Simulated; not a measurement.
# BaMg2Y2Ge2, a composed functional: a self-consistent calculation at fixed positions

Program: an electronic-structure code (development build), plane waves with its own PAW datasets. The cell is a known structure type with other elements put in, at an estimated volume. It was generated, and needn't be a real material.

## Input

Lengths are in Å, energies in eV and positions fractional. Keys for the starting density, mixing and convergence are left out.

```yaml
crystal:
  lattice:
    - [4.9088, 0.0, 0.0]
    - [-2.4544, 4.251146, 0.0]
    - [0.0, -2.834094, 9.284131]
  atoms:
    - { symbol: Ba, position: [0.0, 0.0, 0.0] }
    - { symbol: Mg, position: [0.86435, 0.7287, 0.59305] }
    - { symbol: Mg, position: [0.13565, 0.2713, 0.40695] }
    - { symbol: "Y", position: [0.4296, 0.8592, 0.2888] }
    - { symbol: "Y", position: [0.5704, 0.1408, 0.7112] }
    - { symbol: Ge, position: [0.75706, 0.51412, 0.27118] }
    - { symbol: Ge, position: [0.24294, 0.48588, 0.72882] }
kpoints:
  mp_grid: { grid: [3, 3, 1], shift: [0, 0, 0] }
magnetization:
  spin_polarized: false
scf:
  occupations: { method: fermi_dirac }
hamiltonian:
  pseudopotentials: { kind: paw }
  xc: { exchange: pbesol, correlation: pbesol, exx: { coeff: 0.152 } }
basis:
  ecutwfc: 420
```

## Result

The hybrid ran on the mesh above. Its free energy and density were then corrected to a 4×5×2 mesh, by adding the change that a PBEsol run showed between the two meshes.

- Free energy: -25843.6930 eV per cell, -3691.9561 eV per atom (its zero depends on the PAW datasets)
- Valence electrons: 80
- k-points at the start of the run: 4
- Spin: not polarised

Electrons near each atom are the smooth valence density's integral over a sphere (radii in Å: Ba 1.40, Mg 1.40, Y 1.40, Ge 1.40). The spheres may overlap, only waves up to 11 Å⁻¹ are summed, and the values aren't ionic charges.

| Atom | Electrons |
|---|---|
| Ba 1 | 7.36 |
| Mg 2 | 8.89 |
| Mg 3 | 8.89 |
| Y 4 | 8.91 |
| Y 5 | 8.91 |
| Ge 6 | 12.94 |
| Ge 7 | 12.94 |

Long-wave Fourier components of the smooth valence density, as its integral over the cell times exp(-iG·r), in electrons:

| h k l | d, Å | Re | Im |
|---|---|---|---|
| 0 0 1 | 9.284 | -15.5 | 0.00 |
| 0 0 2 | 4.642 | -23.7 | 0.00 |
| 0 1 -1 | 4.202 | 4.14 | 0.00 |
| 1 0 0 | 4.202 | 4.09 | 0.00 |
| 1 -1 0 | 4.202 | 4.09 | 0.00 |
| 0 1 0 | 4.066 | -10.4 | 0.00 |
| 1 0 -1 | 4.066 | -10.5 | 0.00 |
| 1 -1 1 | 4.066 | -10.5 | 0.00 |
| 1 0 1 | 3.628 | 8.59 | 0.00 |
| 1 -1 -1 | 3.628 | 8.59 | 0.00 |
| 0 1 -2 | 3.628 | 8.57 | 0.00 |
| 0 1 1 | 3.380 | 9.13 | 0.00 |
| 1 0 -2 | 3.380 | 9.11 | 0.00 |
| 1 -1 2 | 3.380 | 9.11 | 0.00 |

This state isn't known to be the ground state.
